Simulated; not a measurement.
# SiFe2V, HSE06: a self-consistent calculation at fixed positions

Program: an electronic-structure code (development build), plane waves with its own PAW datasets. The cell is strained, with displaced atoms. It was generated, and needn't be a real material.

## Input

Lengths are in Å, energies in eV and positions fractional. Keys for the starting density, mixing and convergence are left out.

```yaml
crystal:
  lattice:
    - [-0.001672, 2.840427, 2.831744]
    - [2.819602, 0.013185, 2.816887]
    - [2.832651, 2.83862, 0.000135]
  atoms:
    - { symbol: Si, position: [0.494623, 0.510968, 0.49921] }
    - { symbol: Fe, position: [0.25589, 0.25124, 0.260757] }
    - { symbol: Fe, position: [0.750385, 0.74982, 0.740977] }
    - { symbol: V, position: [0.990979, 0.988473, 0.012072] }
kpoints:
  mp_grid: { grid: [3, 3, 3], shift: [0, 0, 0] }
magnetization:
  spin_polarized: false
scf:
  occupations: { method: fermi_dirac }
hamiltonian:
  pseudopotentials: { kind: paw }
  xc: hse06
basis:
  ecutwfc: 420
```

## Result

The hybrid ran on the mesh above. Its free energy and density were then corrected to a 6×6×6 mesh, by adding the change that a PBE run showed between the two meshes.

- Free energy: -12504.7629 eV per cell, -3126.1907 eV per atom (its zero depends on the PAW datasets)
- Valence electrons: 49
- k-points at the start of the run: 14
- Spin: not polarised

Electrons near each atom are the smooth valence density's integral over a sphere (radii in Å: Si 1.40, Fe 1.40, V 1.40). The spheres may overlap, only waves up to 11 Å⁻¹ are summed, and the values aren't ionic charges.

| Atom | Electrons |
|---|---|
| Si 1 | 3.91 |
| Fe 2 | 16.36 |
| Fe 3 | 16.36 |
| V 4 | 12.69 |

Long-wave Fourier components of the smooth valence density, as the integral over the cell of the density times exp(-iG·r), in electrons:

| h k l | d, Å | Re | Im |
|---|---|---|---|
| 1 0 0 | 3.273 | 7.05 | 0.47 |
| 1 1 1 | 3.270 | 9.51 | 0.46 |
| 0 0 1 | 3.270 | 5.94 | -0.68 |
| 0 1 0 | 3.250 | 7.34 | 0.74 |
| 1 0 1 | 2.833 | -13.3 | 0.45 |
| 0 1 1 | 2.827 | -13.3 | 0.10 |
| 1 1 0 | 2.824 | -13.5 | 1.52 |
| 2 1 1 | 2.005 | 22.2 | -0.19 |
| 1 1 2 | 2.005 | 22.2 | -0.69 |
| 1 0 -1 | 2.003 | 22.3 | 0.50 |
| 1 -1 0 | 1.997 | 22.3 | -0.36 |
| 0 1 -1 | 1.995 | 22.1 | 0.85 |
| 1 2 1 | 1.993 | 22.1 | 0.17 |
| 2 1 2 | 1.711 | 2.46 | 0.28 |

This state isn't known to be the ground state. Spin polarisation was switched off, and a magnetic state may lie much lower.
